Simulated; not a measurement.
# La2Co2AlN, PBE +U with spin-orbit coupling: a self-consistent calculation at fixed positions

Program: an electronic-structure code (development build), plane waves with its own PAW datasets. The cell is a known structure type with other elements put in, at an estimated volume. It was generated, and needn't be a real material.

## Input

Lengths are in Å, energies in eV and positions fractional. Keys for the starting density, mixing and convergence are left out.

```yaml
crystal:
  lattice:
    - [-2.073297, 3.030638, 4.504755]
    - [4.146595, 0.0, 0.0]
    - [2.073297, 3.030638, -4.504755]
  atoms:
    - { symbol: La, position: [0.18923, 0.68923, 0.81077] }
    - { symbol: La, position: [0.81077, 0.31077, 0.18923] }
    - { symbol: Co, position: [0.29332, 0.0, 0.29332] }
    - { symbol: Co, position: [0.70668, 0.0, 0.70668] }
    - { symbol: Al, position: [0.5, 0.5, 0.5] }
    - { symbol: "N", position: [0.0, 0.0, 0.0] }
kpoints:
  mp_grid: { grid: [4, 5, 4], shift: [0.5, 0.5, 0.5] }
magnetization:
  noncollinear: true
  spin_orbit: true
scf:
  occupations: { method: cold, width: 0.1351 }
hamiltonian:
  pseudopotentials: { kind: paw_fr }
  xc: pbe
  hubbard:
    projectors: all-electron-ortho-atomic
    sites: [{ species: Co, l: d, u: 6.06, j: 0.66 }]
    double_counting: amf
basis:
  ecutwfc: 420
```

## Result

- Free energy: -23689.2837 eV per cell, -3948.2140 eV per atom (its zero depends on the PAW datasets)
- Energy extrapolated to zero smearing: -23689.2829 eV per cell
- Valence electrons: 64
- k-points at the start of the run: 40 (the crystal's symmetry wasn't imposed)
- Spin: spinor wavefunctions, with every site's spin moment under 0.01 μB

Electrons near each atom are the smooth valence density's integral over a sphere (radii in Å: La 1.40, Co 1.39, Al 1.40, N 1.02). The spheres may overlap, only waves up to 11 Å⁻¹ are summed, and the values aren't ionic charges.

| Atom | Electrons |
|---|---|
| La 1 | 8.30 |
| La 2 | 8.30 |
| Co 3 | 17.14 |
| Co 4 | 17.14 |
| Al 5 | 2.36 |
| N 6 | 5.03 |

Eigenvalues of the Hubbard occupation matrices (spin and orbital together):

- Co 3 3d: 0.20 0.20 0.79 0.79 0.93 0.93 0.94 0.94 0.95 0.95
- Co 4 3d: 0.20 0.20 0.78 0.78 0.93 0.93 0.95 0.95 0.95 0.95

Long-wave Fourier components of the smooth valence density, as its integral over the cell times exp(-iG·r), in electrons:

| h k l | d, Å | Re | Im |
|---|---|---|---|
| 0 0 1 | 5.029 | -0.05 | 0.00 |
| 1 0 0 | 5.029 | -0.05 | 0.00 |
| 1 0 -1 | 4.505 | 25.5 | 0.00 |
| 0 1 0 | 3.767 | 26.4 | 0.00 |
| 1 -1 -1 | 3.767 | 26.4 | 0.00 |
| 0 1 1 | 3.422 | -12.4 | 0.00 |
| 1 -1 0 | 3.422 | -12.4 | 0.00 |
| 1 0 1 | 3.031 | -9.37 | 0.02 |
| 0 1 -1 | 2.725 | 1.85 | 0.00 |
| 1 1 0 | 2.725 | 1.85 | 0.00 |
| 1 -1 -2 | 2.725 | 1.85 | 0.00 |
| 2 -1 -1 | 2.725 | 1.85 | 0.00 |
| 1 0 -2 | 2.691 | -9.48 | -0.01 |
| 2 0 -1 | 2.691 | -9.48 | 0.01 |

A later search on this cell and these settings reached a state 419 meV per atom lower, so the state above isn't the ground state.
